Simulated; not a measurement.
# Ta6P10, r2SCAN: a self-consistent calculation at fixed positions

Program: an electronic-structure code (development build), plane waves with its own PAW datasets. The cell is a known structure type with other elements put in, then strained and with its atoms displaced. It was generated, and needn't be a real material.

## Input

Lengths are in Å, energies in eV and positions fractional. Keys for the starting density, mixing and convergence are left out.

```yaml
crystal:
  lattice:
    - [3.375947, -0.013141, -0.033086]
    - [1.704214, -4.102423, 0.0248]
    - [0.168748, 0.17062, -17.046184]
  atoms:
    - { symbol: Ta, position: [0.233961, 0.426551, 0.902392] }
    - { symbol: Ta, position: [0.699499, 0.61478, 0.400751] }
    - { symbol: Ta, position: [0.668962, 0.596962, 0.097765] }
    - { symbol: Ta, position: [0.314762, 0.384551, 0.606553] }
    - { symbol: Ta, position: [0.005761, 0.977877, 0.747213] }
    - { symbol: Ta, position: [0.963899, 0.008925, 0.259239] }
    - { symbol: P, position: [0.109204, 0.832419, 0.484648] }
    - { symbol: P, position: [0.94543, 0.199652, 0.001781] }
    - { symbol: P, position: [0.932108, 0.222474, 0.504616] }
    - { symbol: P, position: [0.086643, 0.808202, 0.007475] }
    - { symbol: P, position: [0.509111, 0.877762, 0.8498] }
    - { symbol: P, position: [0.439731, 0.153528, 0.351869] }
    - { symbol: P, position: [0.395871, 0.174165, 0.135272] }
    - { symbol: P, position: [0.660964, 0.835133, 0.647632] }
    - { symbol: P, position: [0.355609, 0.383583, 0.741215] }
    - { symbol: P, position: [0.689663, 0.591479, 0.254996] }
kpoints:
  mp_grid: { grid: [6, 5, 1], shift: [0.0, 0.5, 0.0] }
magnetization:
  spin_polarized: false
scf:
  occupations: { method: fermi_dirac, width: 0.0128 }
  lower_state_search: "off"
hamiltonian:
  pseudopotentials: { kind: paw }
  xc: r2scan
total_charge: 1
basis:
  ecutwfc: 500
```

## Result

- Free energy: -67268.9208 eV per cell, -4204.3075 eV per atom (its zero depends on the PAW datasets)
- Energy extrapolated to zero smearing: -67268.9180 eV per cell
- Valence electrons: 127
- k-points at the start of the run: 16
- Spin: not polarised

Electrons near each atom are the smooth valence density's integral over a sphere (radii in Å: Ta 1.40, P 1.39). The spheres may overlap, only waves up to 11 Å⁻¹ are summed, and the values aren't ionic charges.

| Atom | Electrons |
|---|---|
| Ta 1 | 11.37 |
| Ta 2 | 11.65 |
| Ta 3 | 11.61 |
| Ta 4 | 11.54 |
| Ta 5 | 11.82 |
| Ta 6 | 11.66 |
| P 7 | 5.87 |
| P 8 | 5.99 |
| P 9 | 5.86 |
| P 10 | 5.99 |
| P 11 | 5.00 |
| P 12 | 5.22 |
| P 13 | 4.86 |
| P 14 | 5.18 |
| P 15 | 5.37 |
| P 16 | 5.18 |

Long-wave Fourier components of the smooth valence density, as its integral over the cell times exp(-iG·r), in electrons:

| h k l | d, Å | Re | Im |
|---|---|---|---|
| 0 0 1 | 17.041 | -0.64 | 0.14 |
| 0 0 2 | 8.521 | -4.76 | 0.34 |
| 0 0 3 | 5.680 | 5.82 | -2.98 |
| 0 0 4 | 4.260 | -3.92 | -0.71 |
| 0 1 0 | 4.095 | -4.66 | 0.66 |
| 0 1 -1 | 4.000 | -8.88 | 0.49 |
| 0 1 1 | 3.964 | 4.84 | 0.55 |
| 0 1 -2 | 3.720 | -15.1 | -1.45 |
| 0 1 2 | 3.662 | -20.9 | 0.99 |
| 0 0 5 | 3.408 | -4.55 | -3.13 |
| 0 1 -3 | 3.354 | -12.8 | 0.50 |
| 0 1 3 | 3.291 | 13.7 | -1.52 |
| 1 1 0 | 3.130 | 2.84 | 0.35 |
| 1 0 0 | 3.112 | 4.72 | 0.11 |

This state isn't known to be the ground state.
